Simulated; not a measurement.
# Cl8Pa2, PBE: a self-consistent calculation at fixed positions

Program: an electronic-structure code (development build), plane waves with its own PAW datasets. The cell is strained, with displaced atoms. It was generated, and needn't be a real material.

## Input

Lengths are in Å, energies in eV and positions fractional. Keys for the starting density, mixing and convergence are left out.

```yaml
crystal:
  lattice:
    - [-4.209961, 4.3973, 3.671779]
    - [4.185125, -4.382398, 3.627282]
    - [4.078568, 4.251006, -3.655092]
  atoms:
    - { symbol: Cl, position: [0.347771, 0.79463, 0.533231] }
    - { symbol: Cl, position: [0.792308, 0.752486, 0.447243] }
    - { symbol: Cl, position: [0.753866, 0.819523, 0.957844] }
    - { symbol: Cl, position: [0.806756, 0.351622, 0.060117] }
    - { symbol: Cl, position: [0.650469, 0.20132, 0.43624] }
    - { symbol: Cl, position: [0.208311, 0.654322, 0.945766] }
    - { symbol: Cl, position: [0.27424, 0.21494, 0.056643] }
    - { symbol: Cl, position: [0.175965, 0.255589, 0.53422] }
    - { symbol: Pa, position: [0.123671, 0.881182, 0.24594] }
    - { symbol: Pa, position: [0.875286, 0.138609, 0.750466] }
kpoints:
  mp_grid: { grid: [3, 4, 3], shift: [0.0, 0.0, 0.0] }
magnetization:
  spin_polarized: false
scf:
  occupations: { method: fermi_dirac }
  lower_state_search: "off"
hamiltonian:
  pseudopotentials: { kind: paw }
  xc: pbe
basis:
  ecutwfc: 420
```

## Result

- Free energy: -35949.7693 eV per cell, -3594.9769 eV per atom (its zero depends on the PAW datasets)
- Energy extrapolated to zero smearing: -35949.4838 eV per cell
- Valence electrons: 82
- k-points at the start of the run: 19
- Spin: not polarised

Electrons near each atom are the smooth valence density's integral over a sphere (radii in Å: Cl 1.28, Pa 1.40). The spheres may overlap, only waves up to 11 Å⁻¹ are summed, and the values aren't ionic charges.

| Atom | Electrons |
|---|---|
| Cl 1 | 6.26 |
| Cl 2 | 6.28 |
| Cl 3 | 6.26 |
| Cl 4 | 6.30 |
| Cl 5 | 6.25 |
| Cl 6 | 6.28 |
| Cl 7 | 6.22 |
| Cl 8 | 6.29 |
| Pa 9 | 9.68 |
| Pa 10 | 9.69 |

Long-wave Fourier components of the smooth valence density, as its integral over the cell times exp(-iG·r), in electrons:

| h k l | d, Å | Re | Im |
|---|---|---|---|
| 1 -1 0 | 6.067 | -0.94 | 1.98 |
| 0 0 1 | 5.882 | -0.02 | -2.45 |
| 1 0 0 | 5.588 | 13.2 | 0.29 |
| 0 1 -1 | 5.567 | -12.0 | 0.76 |
| 1 0 -1 | 5.488 | 11.9 | -0.86 |
| 0 1 0 | 5.452 | 12.7 | -1.01 |
| 1 -1 1 | 4.322 | -18.9 | -2.00 |
| 1 -1 -1 | 4.130 | 18.2 | -0.02 |
| 1 1 -1 | 3.649 | -0.24 | 1.44 |
| 2 -1 0 | 3.435 | 0.23 | 0.93 |
| 1 -2 1 | 3.417 | 1.89 | -0.72 |
| 2 -1 -1 | 3.362 | -2.27 | -0.34 |
| 1 0 1 | 3.358 | -0.07 | 0.44 |
| 0 1 -2 | 3.357 | 1.02 | 0.41 |

This state isn't known to be the ground state.
